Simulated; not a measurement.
# Ag4Pr4Se8, PBE: a self-consistent calculation at fixed positions

Program: an electronic-structure code (development build), plane waves with its own PAW datasets. The cell is a known structure type with other elements put in, at an estimated volume. It was generated, and needn't be a real material.

## Input

Lengths are in Å, energies in eV and positions fractional. Keys for the starting density, mixing and convergence are left out.

```yaml
crystal:
  lattice:
    - [7.001598, 0.0, 0.0]
    - [0.0, 7.796977, 0.0]
    - [-0.927956, 0.0, 7.391153]
  atoms:
    - { symbol: Ag, position: [0.07, 0.66155, 0.04945] }
    - { symbol: Ag, position: [0.93, 0.16155, 0.45055] }
    - { symbol: Ag, position: [0.93, 0.33845, 0.95055] }
    - { symbol: Ag, position: [0.07, 0.83845, 0.54945] }
    - { symbol: Pr, position: [0.30684, 0.04823, 0.19759] }
    - { symbol: Pr, position: [0.69316, 0.54823, 0.30241] }
    - { symbol: Pr, position: [0.69316, 0.95177, 0.80241] }
    - { symbol: Pr, position: [0.30684, 0.45177, 0.69759] }
    - { symbol: Se, position: [0.09977, 0.39107, 0.28075] }
    - { symbol: Se, position: [0.90023, 0.89107, 0.21925] }
    - { symbol: Se, position: [0.90023, 0.60893, 0.71925] }
    - { symbol: Se, position: [0.09977, 0.10893, 0.78075] }
    - { symbol: Se, position: [0.58173, 0.27585, 0.00026] }
    - { symbol: Se, position: [0.41827, 0.77585, 0.49974] }
    - { symbol: Se, position: [0.41827, 0.72415, 0.99974] }
    - { symbol: Se, position: [0.58173, 0.22415, 0.50026] }
kpoints:
  mp_grid: { grid: [3, 3, 3], shift: [0.0, 0.0, 0.0] }
magnetization:
  spin_polarized: false
scf:
  occupations: { method: fermi_dirac }
  lower_state_search: "off"
hamiltonian:
  pseudopotentials: { kind: paw }
  xc: pbe
basis:
  ecutwfc: 420
```

## Result

- Free energy: -101869.4213 eV per cell, -6366.8388 eV per atom (its zero depends on the PAW datasets)
- Energy extrapolated to zero smearing: -101868.3505 eV per cell
- Valence electrons: 256
- k-points at the start of the run: 10
- Spin: not polarised

Electrons near each atom are the smooth valence density's integral over a sphere (radii in Å: Ag 1.40, Pr 1.40, Se 1.40). The spheres may overlap, only waves up to 11 Å⁻¹ are summed, and the values aren't ionic charges.

| Atom | Electrons |
|---|---|
| Ag 1 | 18.17 |
| Ag 2 | 18.17 |
| Ag 3 | 18.17 |
| Ag 4 | 18.17 |
| Pr 5 | 10.33 |
| Pr 6 | 10.33 |
| Pr 7 | 10.33 |
| Pr 8 | 10.33 |
| Se 9 | 15.09 |
| Se 10 | 15.09 |
| Se 11 | 15.09 |
| Se 12 | 15.09 |
| Se 13 | 15.10 |
| Se 14 | 15.10 |
| Se 15 | 15.10 |
| Se 16 | 15.10 |

Long-wave Fourier components of the smooth valence density, as its integral over the cell times exp(-iG·r), in electrons:

| h k l | d, Å | Re | Im |
|---|---|---|---|
| 1 0 0 | 6.947 | 44.4 | 0.00 |
| 0 1 1 | 5.364 | -22.1 | 0.00 |
| 0 1 -1 | 5.364 | -22.1 | 0.00 |
| 1 1 0 | 5.187 | 19.7 | 0.00 |
| 1 -1 0 | 5.187 | -19.7 | 0.00 |
| 1 1 -1 | 4.444 | -17.4 | 0.00 |
| 1 -1 -1 | 4.444 | -17.4 | 0.00 |
| 1 1 1 | 4.071 | -16.7 | 0.00 |
| 1 -1 1 | 4.071 | -16.7 | 0.00 |
| 0 2 0 | 3.898 | -39.2 | 0.00 |
| 0 0 2 | 3.696 | 27.6 | 0.00 |
| 2 0 0 | 3.474 | 54.7 | 0.00 |
| 0 2 1 | 3.448 | 16.1 | 0.00 |
| 0 2 -1 | 3.448 | -16.1 | 0.00 |

This state isn't known to be the ground state.
